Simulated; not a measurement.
# Ru3Zr3Si3, PBE0: a self-consistent calculation at fixed positions

Program: an electronic-structure code (development build), plane waves with its own PAW datasets. The cell matches entry 1527597 of the Crystallography Open Database, at 1.043 times its volume per atom.

## Input

Lengths are in Å, energies in eV and positions fractional. Keys for the starting density, mixing and convergence are left out.

```yaml
crystal:
  lattice:
    - [3.388725, 5.869443, 0.0]
    - [-3.388725, 5.869443, 0.0]
    - [0.0, 0.0, 3.723146]
  atoms:
    - { symbol: Ru, position: [0.248, 0.752, 0.0] }
    - { symbol: Ru, position: [0.752, 0.0, 0.0] }
    - { symbol: Ru, position: [0.0, 0.248, 0.0] }
    - { symbol: Zr, position: [0.58, 0.42, 0.5] }
    - { symbol: Zr, position: [0.42, 0.0, 0.5] }
    - { symbol: Zr, position: [0.0, 0.58, 0.5] }
    - { symbol: Si, position: [0.0, 0.0, 0.5] }
    - { symbol: Si, position: [0.3333, 0.3334, 0.0] }
    - { symbol: Si, position: [0.6667, 0.6666, 0.0] }
kpoints:
  mp_grid: { grid: [2, 2, 4], shift: [0, 0, 0] }
magnetization:
  spin_polarized: false
scf:
  occupations: { method: fermi_dirac }
hamiltonian:
  pseudopotentials: { kind: paw }
  xc: pbe0
basis:
  ecutwfc: 420
```

## Result

The hybrid ran on the mesh above. Its free energy and density were then corrected to a 3×3×5 mesh, by adding the change that a PBE run showed between the two meshes.

- Free energy: -32115.7215 eV per cell, -3568.4135 eV per atom (its zero depends on the PAW datasets)
- Valence electrons: 96
- k-points at the start of the run: 9
- Spin: not polarised

Electrons near each atom are the smooth valence density's integral over a sphere (radii in Å: Ru 1.40, Zr 1.40, Si 1.40). The spheres may overlap, only waves up to 11 Å⁻¹ are summed, and the values aren't ionic charges.

| Atom | Electrons |
|---|---|
| Ru 1 | 15.28 |
| Ru 2 | 15.28 |
| Ru 3 | 15.28 |
| Zr 4 | 9.99 |
| Zr 5 | 9.98 |
| Zr 6 | 9.99 |
| Si 7 | 3.84 |
| Si 8 | 3.75 |
| Si 9 | 3.75 |

Long-wave Fourier components of the smooth valence density, as its integral over the cell times exp(-iG·r), in electrons:

| h k l | d, Å | Re | Im |
|---|---|---|---|
| 0 1 0 | 5.869 | 6.94 | 0.00 |
| 1 0 0 | 5.869 | 6.94 | 0.00 |
| 1 1 0 | 5.869 | 6.94 | 0.00 |
| 0 0 1 | 3.723 | 14.1 | 0.00 |
| 1 -1 0 | 3.389 | -14.2 | 9.12 |
| 1 2 0 | 3.389 | -14.2 | 9.12 |
| 2 1 0 | 3.389 | -14.2 | -9.12 |
| 0 1 1 | 3.144 | 12.5 | 0.00 |
| 0 1 -1 | 3.144 | 12.5 | 0.00 |
| 1 0 1 | 3.144 | 12.5 | 0.00 |
| 1 0 -1 | 3.144 | 12.5 | 0.00 |
| 1 1 1 | 3.144 | 12.5 | 0.00 |
| 1 1 -1 | 3.144 | 12.5 | 0.00 |
| 0 2 0 | 2.935 | 2.22 | 0.00 |

This state isn't known to be the ground state.
